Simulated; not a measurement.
# In2Se4Tl2, r2SCAN: a self-consistent calculation at fixed positions

Program: an electronic-structure code (development build), plane waves with its own PAW datasets. The cell is a known structure type with other elements put in, at an estimated volume, with no exact symmetry. It was generated, and needn't be a real material.

## Input

Lengths are in Å, energies in eV and positions fractional. Keys for the starting density, mixing and convergence are left out.

```yaml
crystal:
  lattice:
    - [-4.10807969, 4.09041238, 3.39002391]
    - [4.15658699, -4.04126141, 3.38926375]
    - [4.04970847, 3.98288918, -3.33201719]
  atoms:
    - { symbol: In, position: [0.758014, 0.228777, 0.423162] }
    - { symbol: In, position: [0.304949, 0.801946, 0.511668] }
    - { symbol: Se, position: [0.704419, 0.178957, 0.793129] }
    - { symbol: Se, position: [0.213265, 0.287805, 0.501866] }
    - { symbol: Se, position: [0.258263, 0.791381, 0.149578] }
    - { symbol: Se, position: [0.7887, 0.651589, 0.490436] }
    - { symbol: Tl, position: [0.251681, 0.263177, 0.050556] }
    - { symbol: Tl, position: [0.728185, 0.728315, 0.974149] }
kpoints:
  mp_grid: { grid: [4, 4, 3], shift: [0.0, 0.5, 0.0] }
magnetization:
  spin_polarized: false
scf:
  occupations: { method: fermi_dirac, width: 0.0547 }
  lower_state_search: "off"
hamiltonian:
  pseudopotentials: { kind: paw }
  xc: r2scan
basis:
  ecutwfc: 500
```

## Result

- Free energy: -56056.5251 eV per cell, -7007.0656 eV per atom (its zero depends on the PAW datasets)
- Energy extrapolated to zero smearing: -56056.5251 eV per cell
- Valence electrons: 116
- k-points at the start of the run: 24
- Spin: not polarised

Electrons near each atom are the smooth valence density's integral over a sphere (radii in Å: In 1.40, Se 1.40, Tl 1.40). The spheres may overlap, only waves up to 11 Å⁻¹ are summed, and the values aren't ionic charges.

| Atom | Electrons |
|---|---|
| In 1 | 11.35 |
| In 2 | 11.60 |
| Se 3 | 15.16 |
| Se 4 | 14.89 |
| Se 5 | 15.16 |
| Se 6 | 14.92 |
| Tl 7 | 11.20 |
| Tl 8 | 11.17 |

Long-wave Fourier components of the smooth valence density, as the integral over the cell of the density times exp(-iG·r), in electrons:

| h k l | d, Å | Re | Im |
|---|---|---|---|
| 1 -1 0 | 5.796 | -6.14 | -2.11 |
| 0 0 1 | 5.713 | -16.0 | -4.25 |
| 0 1 0 | 5.263 | 0.74 | -1.84 |
| 1 0 0 | 5.229 | -2.59 | -0.10 |
| 1 0 -1 | 5.189 | 15.9 | 0.31 |
| 0 1 -1 | 5.154 | -5.18 | 3.39 |
| 1 -1 -1 | 4.103 | 8.04 | 2.10 |
| 1 -1 1 | 4.036 | 0.28 | 1.63 |
| 1 1 -1 | 3.389 | 12.7 | 9.60 |
| 1 -2 0 | 3.242 | -37.6 | 8.53 |
| 0 1 1 | 3.230 | 19.2 | 7.77 |
| 2 -1 -1 | 3.225 | -32.9 | 3.85 |
| 2 -1 0 | 3.218 | 17.8 | -4.03 |
| 1 0 1 | 3.206 | -23.6 | -6.44 |

This state isn't known to be the ground state.
